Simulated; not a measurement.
# InNb3, PBE: a self-consistent calculation at fixed positions

Program: an electronic-structure code (development build), plane waves with its own PAW datasets. The cell is a known structure type with other elements put in, at an estimated volume. It was generated, and needn't be a real material.

## Input

Lengths are in Å, energies in eV and positions fractional. Keys for the starting density, mixing and convergence are left out.

```yaml
crystal:
  lattice:
    - [5.155692, 0.0, 0.0]
    - [0.0, 5.155692, 0.0]
    - [0.0, 0.0, 5.155692]
  atoms:
    - { symbol: In, position: [0.0, 0.0, 0.0] }
    - { symbol: Nb, position: [0.5, 0.0, 0.5] }
    - { symbol: Nb, position: [0.0, 0.5, 0.5] }
    - { symbol: Nb, position: [0.5, 0.5, 0.0] }
kpoints:
  mp_grid: { grid: [4, 4, 4], shift: [0.5, 0.5, 0.5] }
magnetization:
  spin_polarized: false
scf:
  occupations: { method: fermi_dirac, width: 0.0157 }
  lower_state_search: "off"
hamiltonian:
  pseudopotentials: { kind: paw }
  xc: pbe
basis:
  ecutwfc: 420
```

## Result

- Free energy: -19246.2574 eV per cell, -4811.5644 eV per atom (its zero depends on the PAW datasets)
- Energy extrapolated to zero smearing: -19246.2547 eV per cell
- Valence electrons: 52
- k-points at the start of the run: 4
- Spin: not polarised

Electrons near each atom are the smooth valence density's integral over a sphere (radii in Å: In 1.40, Nb 1.40). The spheres may overlap, only waves up to 11 Å⁻¹ are summed, and the values aren't ionic charges.

| Atom | Electrons |
|---|---|
| In 1 | 11.21 |
| Nb 2 | 10.73 |
| Nb 3 | 10.73 |
| Nb 4 | 10.73 |

Long-wave Fourier components of the smooth valence density, as the integral over the cell of the density times exp(-iG·r), in electrons:

| h k l | d, Å | Re | Im |
|---|---|---|---|
| 0 0 1 | 5.156 | 0.37 | 0.00 |
| 0 1 0 | 5.156 | 0.37 | 0.00 |
| 1 0 0 | 5.156 | 0.37 | 0.00 |
| 0 1 1 | 3.646 | 0.80 | 0.00 |
| 0 1 -1 | 3.646 | 0.80 | 0.00 |
| 1 0 1 | 3.646 | 0.80 | 0.00 |
| 1 0 -1 | 3.646 | 0.80 | 0.00 |
| 1 1 0 | 3.646 | 0.80 | 0.00 |
| 1 -1 0 | 3.646 | 0.80 | 0.00 |
| 1 1 1 | 2.977 | 27.1 | 0.00 |
| 1 1 -1 | 2.977 | 27.1 | 0.00 |
| 1 -1 1 | 2.977 | 27.1 | 0.00 |
| 1 -1 -1 | 2.977 | 27.1 | 0.00 |
| 0 0 2 | 2.578 | 23.1 | 0.00 |

This state isn't known to be the ground state.
